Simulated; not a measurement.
# As2Nd, PBE: a self-consistent calculation at fixed positions

Program: an electronic-structure code (development build), plane waves with its own PAW datasets. The cell is a known structure type with other elements put in, then strained and with its atoms displaced. It was generated, and needn't be a real material.

## Input

Lengths are in Å, energies in eV and positions fractional. Keys for the starting density, mixing and convergence are left out.

```yaml
crystal:
  lattice:
    - [4.212597, -0.022659, -0.092379]
    - [-2.125922, 3.691106, -0.005038]
    - [-0.095489, -0.061144, 4.299195]
  atoms:
    - { symbol: As, position: [0.330162, 0.599877, 0.498102] }
    - { symbol: As, position: [0.728639, 0.369833, 0.594018] }
    - { symbol: Nd, position: [0.057325, 0.072856, 0.053133] }
kpoints:
  mp_grid: { grid: [5, 5, 4], shift: [0.5, 0.0, 0.5] }
magnetization:
  spin_polarized: false
scf:
  occupations: { method: fermi_dirac }
  lower_state_search: "off"
hamiltonian:
  pseudopotentials: { kind: paw }
  xc: pbe
basis:
  ecutwfc: 420
```

## Result

- Free energy: -17043.0324 eV per cell, -5681.0108 eV per atom (its zero depends on the PAW datasets)
- Energy extrapolated to zero smearing: -17042.7531 eV per cell
- Valence electrons: 44
- k-points at the start of the run: 50
- Spin: not polarised

Electrons near each atom are the smooth valence density's integral over a sphere (radii in Å: As 1.40, Nd 1.40). The spheres may overlap, only waves up to 11 Å⁻¹ are summed, and the values aren't ionic charges.

| Atom | Electrons |
|---|---|
| As 1 | 14.44 |
| As 2 | 14.37 |
| Nd 3 | 11.60 |

Long-wave Fourier components of the smooth valence density, as its integral over the cell times exp(-iG·r), in electrons:

| h k l | d, Å | Re | Im |
|---|---|---|---|
| 0 0 1 | 4.295 | -13.4 | 3.55 |
| 0 1 0 | 3.679 | -9.60 | -5.30 |
| 1 -1 0 | 3.672 | -0.41 | 3.30 |
| 1 0 0 | 3.635 | 0.63 | -1.58 |
| 1 0 -1 | 2.849 | 17.4 | 1.03 |
| 0 1 -1 | 2.834 | 15.4 | 2.99 |
| 1 -1 -1 | 2.825 | 7.42 | 2.58 |
| 1 -1 1 | 2.758 | 16.0 | -8.01 |
| 0 1 1 | 2.755 | 21.0 | -7.46 |
| 1 0 1 | 2.706 | 4.59 | -3.75 |
| 0 0 2 | 2.147 | 13.4 | -9.15 |
| 1 -2 0 | 2.130 | 15.9 | -3.09 |
| 1 1 0 | 2.108 | 15.5 | -3.81 |
| 2 -1 0 | 2.105 | 17.1 | -7.73 |

This state isn't known to be the ground state.
